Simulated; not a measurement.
# Mg2Fe4O8, PBE: a self-consistent calculation at fixed positions

Program: an electronic-structure code (development build), plane waves with its own PAW datasets. The cell is a slab in vacuum. It was generated, and needn't be a real material.

## Input

Lengths are in Å, energies in eV and positions fractional. Keys for the starting density, mixing and convergence are left out.

```yaml
crystal:
  lattice:
    - [5.932547, 0.0, 0.0]
    - [2.972821, 5.143423, 0.0]
    - [0.0, 0.0, 12.827887]
  atoms:
    - { symbol: Mg, position: [0.09039, 0.087427, 0.097044] }
    - { symbol: Mg, position: [0.446719, 0.409414, 0.18914] }
    - { symbol: Fe, position: [0.953032, 0.905305, 0.332192] }
    - { symbol: Fe, position: [0.44999, 0.907805, 0.33811] }
    - { symbol: Fe, position: [0.771284, 0.742216, 0.142966] }
    - { symbol: Fe, position: [0.95745, 0.420722, 0.331113] }
    - { symbol: O, position: [0.613644, 0.573266, 0.237887] }
    - { symbol: O, position: [0.423298, 0.909967, 0.044112] }
    - { symbol: O, position: [0.435449, 0.419273, 0.047168] }
    - { symbol: O, position: [0.938278, 0.406413, 0.04996] }
    - { symbol: O, position: [0.107542, 0.59489, 0.237635] }
    - { symbol: O, position: [0.919735, 0.920365, 0.049822] }
    - { symbol: O, position: [0.608394, 0.077416, 0.24095] }
    - { symbol: O, position: [0.105813, 0.07807, 0.240718] }
kpoints:
  mp_grid: { grid: [4, 4, 1], shift: [0.5, 0.0, 0.0] }
magnetization:
  spin_polarized: false
scf:
  occupations: { method: fermi_dirac }
  lower_state_search: "off"
hamiltonian:
  pseudopotentials: { kind: paw }
  xc: pbe
basis:
  ecutwfc: 420
```

## Result

- Free energy: -26289.4126 eV per cell, -1877.8152 eV per atom (its zero depends on the PAW datasets)
- Energy extrapolated to zero smearing: -26288.9159 eV per cell
- Valence electrons: 132
- k-points at the start of the run: 8
- Spin: not polarised

Electrons near each atom are the smooth valence density's integral over a sphere (radii in Å: Mg 1.40, Fe 1.40, O 0.95). The spheres may overlap, only waves up to 11 Å⁻¹ are summed, and the values aren't ionic charges.

| Atom | Electrons |
|---|---|
| Mg 1 | 10.96 |
| Mg 2 | 10.83 |
| Fe 3 | 15.38 |
| Fe 4 | 15.19 |
| Fe 5 | 15.48 |
| Fe 6 | 15.28 |
| O 7 | 5.60 |
| O 8 | 5.37 |
| O 9 | 5.29 |
| O 10 | 5.44 |
| O 11 | 5.61 |
| O 12 | 5.40 |
| O 13 | 5.59 |
| O 14 | 5.58 |

Long-wave Fourier components of the smooth valence density, as the integral over the cell of the density times exp(-iG·r), in electrons:

| h k l | d, Å | Re | Im |
|---|---|---|---|
| 0 0 1 | 12.828 | 22.3 | -97.6 |
| 0 0 2 | 6.414 | -32.0 | -6.45 |
| 0 1 0 | 5.143 | 10.6 | 13.9 |
| 1 1 0 | 5.142 | -13.9 | -9.54 |
| 1 0 0 | 5.136 | 14.6 | 10.1 |
| 0 1 1 | 4.774 | 8.47 | -7.70 |
| 0 1 -1 | 4.774 | -14.6 | 4.98 |
| 1 1 1 | 4.773 | -3.17 | 13.1 |
| 1 1 -1 | 4.773 | 7.33 | -9.69 |
| 1 0 1 | 4.768 | 6.53 | -8.22 |
| 1 0 -1 | 4.768 | -11.0 | 12.6 |
| 0 0 3 | 4.276 | 27.2 | -6.04 |
| 0 1 2 | 4.013 | 1.01 | 3.29 |
| 0 1 -2 | 4.013 | 4.41 | -13.6 |

This state isn't known to be the ground state. Spin polarisation was switched off, and a magnetic state may lie much lower.
